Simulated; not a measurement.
# VCs2F6, PBEsol: a self-consistent calculation at fixed positions

Program: an electronic-structure code (development build), plane waves with its own PAW datasets. The cell is a known structure type with other elements put in, at an estimated volume. It was generated, and needn't be a real material.

## Input

Lengths are in Å, energies in eV and positions fractional. Keys for the starting density, mixing and convergence are left out.

```yaml
crystal:
  lattice:
    - [0.0, 4.51241095, 4.51241095]
    - [4.51241095, 0.0, 4.51241095]
    - [4.51241095, 4.51241095, 0.0]
  atoms:
    - { symbol: V, position: [0.0, 0.0, 0.0], spin: 1.0 }
    - { symbol: Cs, position: [0.25, 0.25, 0.25] }
    - { symbol: Cs, position: [0.75, 0.75, 0.75] }
    - { symbol: F, position: [0.787494764, 0.212505236, 0.212505236] }
    - { symbol: F, position: [0.212505236, 0.787494764, 0.787494764] }
    - { symbol: F, position: [0.212505236, 0.787494764, 0.212505236] }
    - { symbol: F, position: [0.787494764, 0.212505236, 0.787494764] }
    - { symbol: F, position: [0.212505236, 0.212505236, 0.787494764] }
    - { symbol: F, position: [0.787494764, 0.787494764, 0.212505236] }
kpoints:
  mp_grid: { grid: [4, 4, 4], shift: [0.0, 0.0, 0.0] }
magnetization:
  spin_polarized: true
scf:
  occupations: { method: fermi_dirac, width: 0.0998 }
hamiltonian:
  pseudopotentials: { kind: paw }
  xc: pbesol
basis:
  ecutwfc: 420
```

## Result

- Free energy: -18869.3237 eV per cell, -2096.5915 eV per atom (its zero depends on the PAW datasets)
- Energy extrapolated to zero smearing: -18869.2291 eV per cell
- Valence electrons: 73
- k-points at the start of the run: 8
- Spin: collinear
- Total spin moment of the cell: about 1.0 μB

Electrons near each atom are the smooth valence density's integral over a sphere (radii in Å: V 1.40, Cs 1.40, F 0.96). The spheres may overlap, only waves up to 11 Å⁻¹ are summed, and the values aren't ionic charges. The spin moments are the program's own, from other spheres that don't overlap.

| Atom | Electrons | Spin moment, μB |
|---|---|---|
| V 1 | 13.10 | 0.81 |
| Cs 2 | 6.69 | 0.00 |
| Cs 3 | 6.69 | 0.00 |
| F 4 | 6.66 | 0.00 |
| F 5 | 6.66 | 0.00 |
| F 6 | 6.66 | 0.00 |
| F 7 | 6.66 | 0.00 |
| F 8 | 6.66 | 0.00 |
| F 9 | 6.66 | 0.00 |

Long-wave Fourier components of the smooth valence density, as the integral over the cell of the density times exp(-iG·r), in electrons:

| h k l | d, Å | Re | Im |
|---|---|---|---|
| 0 0 1 | 5.210 | 19.7 | 0.00 |
| 0 1 0 | 5.210 | 19.7 | 0.00 |
| 1 0 0 | 5.210 | 19.7 | 0.00 |
| 1 1 1 | 5.210 | 19.7 | 0.00 |
| 0 1 1 | 4.512 | 13.6 | 0.00 |
| 1 0 1 | 4.512 | 13.6 | 0.00 |
| 1 1 0 | 4.512 | 13.6 | 0.00 |
| 0 1 -1 | 3.191 | 6.35 | 0.00 |
| 1 0 -1 | 3.191 | 6.35 | 0.00 |
| 1 1 2 | 3.191 | 6.35 | 0.00 |
| 1 2 1 | 3.191 | 6.35 | 0.00 |
| 1 -1 0 | 3.191 | 6.35 | 0.00 |
| 2 1 1 | 3.191 | 6.35 | 0.00 |
| 1 1 -1 | 2.721 | 5.63 | 0.00 |

This state isn't known to be the ground state.
